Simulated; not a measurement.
# Ag6Sn2, PBE: a self-consistent calculation at fixed positions

Program: an electronic-structure code (development build), plane waves with its own PAW datasets. The cell is a crystal's, with a point defect. It was generated, and needn't be a real material.

## Input

Lengths are in Å, energies in eV and positions fractional. Keys for the starting density, mixing and convergence are left out.

```yaml
crystal:
  lattice:
    - [5.761641, 0.033219, -0.110352]
    - [0.026608, 4.895932, 0.184929]
    - [-0.095861, 0.200563, 5.147923]
  atoms:
    - { symbol: Ag, position: [0.013746, 0.246998, 0.66482] }
    - { symbol: Ag, position: [0.507858, 0.242929, 0.64896] }
    - { symbol: Ag, position: [0.499431, 0.757865, 0.31919] }
    - { symbol: Ag, position: [0.999761, 0.732857, 0.336864] }
    - { symbol: Ag, position: [0.259251, 0.752369, 0.819391] }
    - { symbol: Sn, position: [0.747111, 0.257011, 0.18357] }
    - { symbol: Ag, position: [0.269664, 0.23728, 0.173155] }
    - { symbol: Sn, position: [0.757401, 0.746071, 0.817991] }
kpoints:
  mp_grid: { grid: [3, 4, 4], shift: [0.0, 0.5, 0.0] }
magnetization:
  spin_polarized: false
scf:
  occupations: { method: fermi_dirac }
  lower_state_search: "off"
hamiltonian:
  pseudopotentials: { kind: paw }
  xc: pbe
basis:
  ecutwfc: 420
```

## Result

- Free energy: -57591.2159 eV per cell, -7198.9020 eV per atom (its zero depends on the PAW datasets)
- Energy extrapolated to zero smearing: -57591.1783 eV per cell
- Valence electrons: 142
- k-points at the start of the run: 24
- Spin: not polarised

Electrons near each atom are the smooth valence density's integral over a sphere (radii in Å: Ag 1.40, Sn 1.40). The spheres may overlap, only waves up to 11 Å⁻¹ are summed, and the values aren't ionic charges.

| Atom | Electrons |
|---|---|
| Ag 1 | 18.13 |
| Ag 2 | 18.15 |
| Ag 3 | 18.16 |
| Ag 4 | 18.13 |
| Ag 5 | 18.09 |
| Sn 6 | 12.33 |
| Ag 7 | 18.11 |
| Sn 8 | 12.31 |

Long-wave Fourier components of the smooth valence density, as its integral over the cell times exp(-iG·r), in electrons:

| h k l | d, Å | Re | Im |
|---|---|---|---|
| 1 0 0 | 5.758 | -2.76 | -10.7 |
| 0 0 1 | 5.134 | -9.64 | -1.28 |
| 0 1 0 | 4.885 | 0.85 | -0.04 |
| 1 0 -1 | 3.907 | -2.21 | -7.68 |
| 1 0 1 | 3.761 | -0.38 | -1.75 |
| 1 1 0 | 3.750 | -3.17 | -0.51 |
| 1 -1 0 | 3.701 | -2.42 | -3.52 |
| 0 1 1 | 3.683 | 6.38 | 2.66 |
| 0 1 -1 | 3.410 | -5.63 | 1.07 |
| 1 -1 -1 | 3.128 | 4.28 | 6.60 |
| 1 1 1 | 3.078 | 1.72 | 6.43 |
| 1 1 -1 | 2.980 | -0.18 | -11.1 |
| 1 -1 1 | 2.890 | -1.16 | -4.74 |
| 2 0 0 | 2.879 | 9.04 | 1.69 |

This state isn't known to be the ground state.
